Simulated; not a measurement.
# RbF3V, r2SCAN: a self-consistent calculation at fixed positions

Program: an electronic-structure code (development build), plane waves with its own PAW datasets. The cell is strained, with displaced atoms. It was generated, and needn't be a real material.

## Input

Lengths are in Å, energies in eV and positions fractional. Keys for the starting density, mixing and convergence are left out.

```yaml
crystal:
  lattice:
    - [4.063463, -0.01155, 0.002074]
    - [-0.01155, 4.057231, -0.016171]
    - [0.002074, -0.016171, 4.010838]
  atoms:
    - { symbol: Rb, position: [0.997396, 0.03331, 0.026734] }
    - { symbol: F, position: [0.532412, 0.492264, 0.010251] }
    - { symbol: F, position: [0.942161, 0.417305, 0.523777] }
    - { symbol: F, position: [0.516397, 0.9741, 0.462382] }
    - { symbol: V, position: [0.462019, 0.522093, 0.415689] }
kpoints:
  mp_grid: { grid: [5, 5, 5], shift: [0.5, 0.5, 0.5] }
magnetization:
  spin_polarized: false
scf:
  occupations: { method: fermi_dirac }
  lower_state_search: "off"
hamiltonian:
  pseudopotentials: { kind: paw }
  xc: r2scan
basis:
  ecutwfc: 500
```

## Result

- Free energy: -8626.3088 eV per cell, -1725.2618 eV per atom (its zero depends on the PAW datasets)
- Energy extrapolated to zero smearing: -8626.1861 eV per cell
- Valence electrons: 43
- k-points at the start of the run: 63
- Spin: not polarised

Electrons near each atom are the smooth valence density's integral over a sphere (radii in Å: Rb 1.40, F 0.96, V 1.40). The spheres may overlap, only waves up to 11 Å⁻¹ are summed, and the values aren't ionic charges.

| Atom | Electrons |
|---|---|
| Rb 1 | 7.57 |
| F 2 | 6.89 |
| F 3 | 6.77 |
| F 4 | 6.81 |
| V 5 | 13.44 |

Long-wave Fourier components of the smooth valence density, as its integral over the cell times exp(-iG·r), in electrons:

| h k l | d, Å | Re | Im |
|---|---|---|---|
| 1 0 0 | 4.063 | -10.3 | 1.84 |
| 0 1 0 | 4.057 | -9.64 | -2.20 |
| 0 0 1 | 4.011 | -8.99 | -6.87 |
| 1 -1 0 | 2.879 | 6.11 | 4.81 |
| 0 1 -1 | 2.864 | 3.85 | -2.12 |
| 1 1 0 | 2.863 | 8.44 | -5.26 |
| 1 0 1 | 2.856 | 4.56 | 6.09 |
| 1 0 -1 | 2.853 | 6.74 | -5.34 |
| 0 1 1 | 2.841 | 5.80 | 1.61 |
| 1 -1 1 | 2.346 | 12.2 | -8.37 |
| 1 1 -1 | 2.336 | 8.09 | 5.64 |
| 1 -1 -1 | 2.332 | 9.01 | -1.04 |
| 1 1 1 | 2.325 | 9.43 | -1.57 |
| 2 0 0 | 2.032 | 17.9 | 3.05 |

This state isn't known to be the ground state.
